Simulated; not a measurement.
# B4Er2C4, PBE: a self-consistent calculation at fixed positions

Program: an electronic-structure code (development build), plane waves with its own PAW datasets. The cell is disordered. It was generated, and needn't be a real material.

## Input

Lengths are in Å, energies in eV and positions fractional. Keys for the starting density, mixing and convergence are left out.

```yaml
crystal:
  lattice:
    - [5.038662, 1.006859, 0.140621]
    - [-0.032909, 4.88868, -0.546151]
    - [-0.626336, 0.364111, 4.130266]
  atoms:
    - { symbol: B, position: [0.817172, 0.020178, 0.632066] }
    - { symbol: B, position: [0.622752, 0.370765, 0.600305] }
    - { symbol: B, position: [0.493155, 0.146849, 0.29219] }
    - { symbol: B, position: [0.018662, 0.70797, 0.471207] }
    - { symbol: Er, position: [0.007505, 0.16717, 0.160162] }
    - { symbol: Er, position: [0.471884, 0.62714, 0.086674] }
    - { symbol: C, position: [0.30397, 0.8689, 0.559883] }
    - { symbol: C, position: [0.687219, 0.712285, 0.615652] }
    - { symbol: C, position: [0.147074, 0.424612, 0.737998] }
    - { symbol: C, position: [0.393376, 0.102124, 0.851293] }
kpoints:
  mp_grid: { grid: [4, 4, 4], shift: [0.0, 0.0, 0.0] }
magnetization:
  spin_polarized: false
scf:
  occupations: { method: fermi_dirac, width: 0.0115 }
  lower_state_search: "off"
hamiltonian:
  pseudopotentials: { kind: paw }
  xc: pbe
basis:
  ecutwfc: 420
```

## Result

- Free energy: -25788.1385 eV per cell, -2578.8139 eV per atom (its zero depends on the PAW datasets)
- Energy extrapolated to zero smearing: -25788.1318 eV per cell
- Valence electrons: 72
- k-points at the start of the run: 36
- Spin: not polarised

Electrons near each atom are the smooth valence density's integral over a sphere (radii in Å: B 1.15, Er 1.40, C 1.06). The spheres may overlap, only waves up to 11 Å⁻¹ are summed, and the values aren't ionic charges.

| Atom | Electrons |
|---|---|
| B 1 | 3.03 |
| B 2 | 2.96 |
| B 3 | 2.81 |
| B 4 | 2.97 |
| Er 5 | 20.34 |
| Er 6 | 20.42 |
| C 7 | 3.71 |
| C 8 | 3.79 |
| C 9 | 3.56 |
| C 10 | 3.65 |

Long-wave Fourier components of the smooth valence density, as its integral over the cell times exp(-iG·r), in electrons:

| h k l | d, Å | Re | Im |
|---|---|---|---|
| 1 0 0 | 5.026 | -3.31 | -5.60 |
| 0 1 0 | 4.834 | -1.20 | -2.18 |
| 0 0 1 | 4.171 | 15.3 | -14.8 |
| 1 1 0 | 3.856 | 16.3 | -22.8 |
| 1 0 -1 | 3.381 | -3.87 | 0.36 |
| 1 -1 0 | 3.202 | 14.9 | 22.4 |
| 0 1 -1 | 3.163 | 0.63 | -0.36 |
| 0 1 1 | 3.153 | -10.3 | -3.62 |
| 1 0 1 | 3.063 | -6.17 | -9.24 |
| 1 1 -1 | 2.951 | 25.6 | 0.50 |
| 1 1 1 | 2.726 | -2.43 | -26.1 |
| 1 -1 -1 | 2.619 | -3.12 | 25.2 |
| 2 0 0 | 2.513 | 23.2 | 2.63 |
| 1 -1 1 | 2.468 | 22.8 | 6.26 |

This state isn't known to be the ground state.
